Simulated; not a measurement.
# Tb2Se2O10, PBE: a self-consistent calculation at fixed positions

Program: an electronic-structure code (development build), plane waves with its own PAW datasets. The cell is disordered. It was generated, and needn't be a real material.

## Input

Lengths are in Å, energies in eV and positions fractional. Keys for the starting density, mixing and convergence are left out.

```yaml
crystal:
  lattice:
    - [6.800918, -0.174679, -0.970625]
    - [0.28771, 5.863762, -0.167353]
    - [-0.892498, 0.133753, 6.324357]
  atoms:
    - { symbol: Tb, position: [0.369958, 0.438022, 0.035388] }
    - { symbol: Tb, position: [0.724992, 0.150494, 0.563359] }
    - { symbol: Se, position: [0.740957, 0.659938, 0.846449] }
    - { symbol: Se, position: [0.083196, 0.418072, 0.391656] }
    - { symbol: O, position: [0.051644, 0.745445, 0.138113] }
    - { symbol: O, position: [0.940776, 0.319582, 0.00787] }
    - { symbol: O, position: [0.784015, 0.843236, 0.205372] }
    - { symbol: O, position: [0.583567, 0.010501, 0.947128] }
    - { symbol: O, position: [0.126101, 0.957684, 0.916882] }
    - { symbol: O, position: [0.289134, 0.068438, 0.32321] }
    - { symbol: O, position: [0.029765, 0.657589, 0.690235] }
    - { symbol: O, position: [0.37124, 0.859719, 0.665255] }
    - { symbol: O, position: [0.42621, 0.523082, 0.594205] }
    - { symbol: O, position: [0.620545, 0.665668, 0.441176] }
kpoints:
  mp_grid: { grid: [3, 3, 3], shift: [0.5, 0.0, 0.5] }
magnetization:
  spin_polarized: false
scf:
  occupations: { method: fermi_dirac }
  lower_state_search: "off"
hamiltonian:
  pseudopotentials: { kind: paw }
  xc: pbe
basis:
  ecutwfc: 420
```

## Result

- Free energy: -36458.5615 eV per cell, -2604.1830 eV per atom (its zero depends on the PAW datasets)
- Energy extrapolated to zero smearing: -36457.5077 eV per cell
- Valence electrons: 130
- k-points at the start of the run: 14
- Spin: not polarised

Electrons near each atom are the smooth valence density's integral over a sphere (radii in Å: Tb 1.40, Se 1.40, O 0.95). The spheres may overlap, only waves up to 11 Å⁻¹ are summed, and the values aren't ionic charges.

| Atom | Electrons |
|---|---|
| Tb 1 | 16.51 |
| Tb 2 | 16.52 |
| Se 3 | 14.38 |
| Se 4 | 14.41 |
| O 5 | 5.19 |
| O 6 | 5.29 |
| O 7 | 5.20 |
| O 8 | 5.25 |
| O 9 | 5.15 |
| O 10 | 5.21 |
| O 11 | 5.26 |
| O 12 | 5.14 |
| O 13 | 5.28 |
| O 14 | 5.26 |

Long-wave Fourier components of the smooth valence density, as its integral over the cell times exp(-iG·r), in electrons:

| h k l | d, Å | Re | Im |
|---|---|---|---|
| 1 0 0 | 6.598 | -0.06 | 6.66 |
| 0 0 1 | 6.135 | 1.53 | 6.19 |
| 0 1 0 | 5.871 | -16.3 | 4.37 |
| 1 0 -1 | 5.286 | 14.9 | 2.82 |
| 1 1 0 | 4.439 | -11.3 | 12.0 |
| 1 -1 0 | 4.334 | 3.35 | 11.5 |
| 0 1 -1 | 4.256 | 6.34 | 6.29 |
| 0 1 1 | 4.227 | -14.5 | 12.5 |
| 1 1 -1 | 3.979 | -7.75 | -5.24 |
| 1 0 1 | 3.975 | -16.3 | -15.0 |
| 1 -1 -1 | 3.880 | 16.1 | -6.88 |
| 2 0 -1 | 3.316 | 5.31 | 21.7 |
| 1 1 1 | 3.307 | 3.66 | 13.4 |
| 2 0 0 | 3.299 | -9.92 | -4.67 |

This state isn't known to be the ground state.
